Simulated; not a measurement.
# Co2C2O6, r2SCAN +U: a self-consistent calculation at fixed positions

Program: an electronic-structure code (development build), plane waves with its own PAW datasets. The cell matches entry 9000101 of the Crystallography Open Database, at 0.968 times its volume per atom.

## Input

Lengths are in Å, energies in eV and positions fractional. Keys for the starting density, mixing and convergence are left out.

```yaml
crystal:
  lattice:
    - [2.30388697, 1.33015209, 4.93213131]
    - [-2.30388697, 1.33015209, 4.93213131]
    - [0.0, -2.66030418, 4.93213131]
  atoms:
    - { symbol: Co, position: [0.0, 0.0, 0.0], spin: 3.0 }
    - { symbol: Co, position: [0.5, 0.5, 0.5], spin: -3.0 }
    - { symbol: C, position: [0.25, 0.25, 0.25] }
    - { symbol: C, position: [0.75, 0.75, 0.75] }
    - { symbol: O, position: [0.5261, 0.9739, 0.25] }
    - { symbol: O, position: [0.25, 0.5261, 0.9739] }
    - { symbol: O, position: [0.9739, 0.25, 0.5261] }
    - { symbol: O, position: [0.4739, 0.0261, 0.75] }
    - { symbol: O, position: [0.75, 0.4739, 0.0261] }
    - { symbol: O, position: [0.0261, 0.75, 0.4739] }
kpoints:
  mp_grid: { grid: [5, 5, 5], shift: [0.0, 0.0, 0.0] }
magnetization:
  spin_polarized: true
scf:
  occupations: { method: fermi_dirac, width: 0.0145 }
hamiltonian:
  pseudopotentials: { kind: paw }
  xc: r2scan
  hubbard:
    projectors: all-electron-ortho-atomic
    sites: [{ species: Co, l: d, u: 6.42, j: 0.58 }]
basis:
  ecutwfc: 500
```

## Result

- Free energy: -14175.1561 eV per cell, -1417.5156 eV per atom (its zero depends on the PAW datasets)
- Energy extrapolated to zero smearing: -14175.1561 eV per cell
- Valence electrons: 78
- k-points at the start of the run: 23
- Spin: collinear
- Total spin moment of the cell: about 0.0 μB

Electrons near each atom are the smooth valence density's integral over a sphere (radii in Å: Co 1.39, C 1.06, O 0.95). The spheres may overlap, only waves up to 11 Å⁻¹ are summed, and the values aren't ionic charges. The spin moments are the program's own, from other spheres that don't overlap.

| Atom | Electrons | Spin moment, μB |
|---|---|---|
| Co 1 | 16.34 | 2.68 |
| Co 2 | 16.34 | -2.68 |
| C 3 | 6.11 | 0.00 |
| C 4 | 6.11 | 0.00 |
| O 5 | 6.07 | 0.00 |
| O 6 | 6.07 | 0.00 |
| O 7 | 6.07 | 0.00 |
| O 8 | 6.07 | 0.00 |
| O 9 | 6.07 | 0.00 |
| O 10 | 6.07 | 0.00 |

Long-wave Fourier components of the smooth valence density, as its integral over the cell times exp(-iG·r), in electrons:

| h k l | d, Å | Re | Im |
|---|---|---|---|
| 1 0 1 | 3.512 | 15.4 | 0.00 |
| 1 1 0 | 3.512 | 15.4 | 0.00 |
| 0 1 1 | 3.512 | 15.4 | 0.00 |
| 1 1 2 | 2.713 | 32.7 | 0.00 |
| 2 1 1 | 2.713 | 32.7 | 0.00 |
| 1 2 1 | 2.713 | 32.7 | 0.00 |
| 2 2 2 | 2.466 | -4.07 | 0.00 |
| 0 1 -1 | 2.304 | 14.8 | 0.00 |
| 1 0 -1 | 2.304 | 14.8 | 0.00 |
| 1 -1 0 | 2.304 | 14.8 | 0.00 |
| 1 0 2 | 2.087 | 14.8 | 0.00 |
| 0 1 2 | 2.087 | -14.8 | 0.00 |
| 2 0 1 | 2.087 | -14.8 | 0.00 |
| 1 2 0 | 2.087 | -14.8 | 0.00 |

This state isn't known to be the ground state.
